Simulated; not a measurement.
# La3In3Co3, r2SCAN: a self-consistent calculation at fixed positions

Program: an electronic-structure code (development build), plane waves with its own PAW datasets. The cell is a known structure type with other elements put in, then strained and with its atoms displaced. It was generated, and needn't be a real material.

## Input

Lengths are in Å, energies in eV and positions fractional. Keys for the starting density, mixing and convergence are left out.

```yaml
crystal:
  lattice:
    - [4.084474, 6.665954, -0.288443]
    - [-3.766035, 6.482103, 0.031901]
    - [-0.197895, -0.091499, 4.806681]
  atoms:
    - { symbol: La, position: [0.560961, 0.429657, 0.983138] }
    - { symbol: La, position: [0.431786, 0.97356, 0.992371] }
    - { symbol: La, position: [0.995611, 0.571121, 0.990601] }
    - { symbol: In, position: [0.98951, 0.009789, 0.000826] }
    - { symbol: Co, position: [0.247019, 0.755739, 0.513624] }
    - { symbol: Co, position: [0.751587, 0.011179, 0.49334] }
    - { symbol: Co, position: [0.022072, 0.228679, 0.486703] }
    - { symbol: In, position: [0.305705, 0.365821, 0.469252] }
    - { symbol: In, position: [0.6796, 0.658005, 0.496961] }
kpoints:
  mp_grid: { grid: [3, 3, 4], shift: [0.5, 0.0, 0.0] }
magnetization:
  spin_polarized: false
scf:
  occupations: { method: fermi_dirac, width: 0.0115 }
  lower_state_search: "off"
hamiltonian:
  pseudopotentials: { kind: paw }
  xc: r2scan
basis:
  ecutwfc: 500
```

## Result

- Free energy: -51020.9091 eV per cell, -5668.9899 eV per atom (its zero depends on the PAW datasets)
- Energy extrapolated to zero smearing: -51020.9061 eV per cell
- Valence electrons: 123
- k-points at the start of the run: 19
- Spin: not polarised

Electrons near each atom are the smooth valence density's integral over a sphere (radii in Å: La 1.40, In 1.40, Co 1.39). The spheres may overlap, only waves up to 11 Å⁻¹ are summed, and the values aren't ionic charges.

| Atom | Electrons |
|---|---|
| La 1 | 8.16 |
| La 2 | 8.12 |
| La 3 | 8.16 |
| In 4 | 11.42 |
| Co 5 | 16.12 |
| Co 6 | 16.06 |
| Co 7 | 16.11 |
| In 8 | 11.56 |
| In 9 | 11.58 |

Long-wave Fourier components of the smooth valence density, as its integral over the cell times exp(-iG·r), in electrons:

| h k l | d, Å | Re | Im |
|---|---|---|---|
| 1 0 0 | 6.860 | 11.5 | -1.99 |
| 0 1 0 | 6.592 | 9.02 | 0.83 |
| 1 1 0 | 6.565 | 10.7 | -0.78 |
| 0 0 1 | 4.792 | -34.1 | -1.33 |
| 1 0 -1 | 4.104 | -2.79 | 3.68 |
| 0 1 1 | 3.971 | -4.40 | 0.28 |
| 1 1 -1 | 3.938 | -1.85 | -2.53 |
| 1 -1 0 | 3.912 | 9.03 | 22.1 |
| 2 1 0 | 3.896 | 3.68 | -17.1 |
| 1 1 1 | 3.807 | -0.25 | 1.78 |
| 0 1 -1 | 3.787 | 2.64 | 0.38 |
| 1 0 1 | 3.774 | -2.79 | 1.60 |
| 1 2 0 | 3.748 | 10.5 | 13.1 |
| 2 0 0 | 3.430 | -6.02 | -3.35 |

This state isn't known to be the ground state.
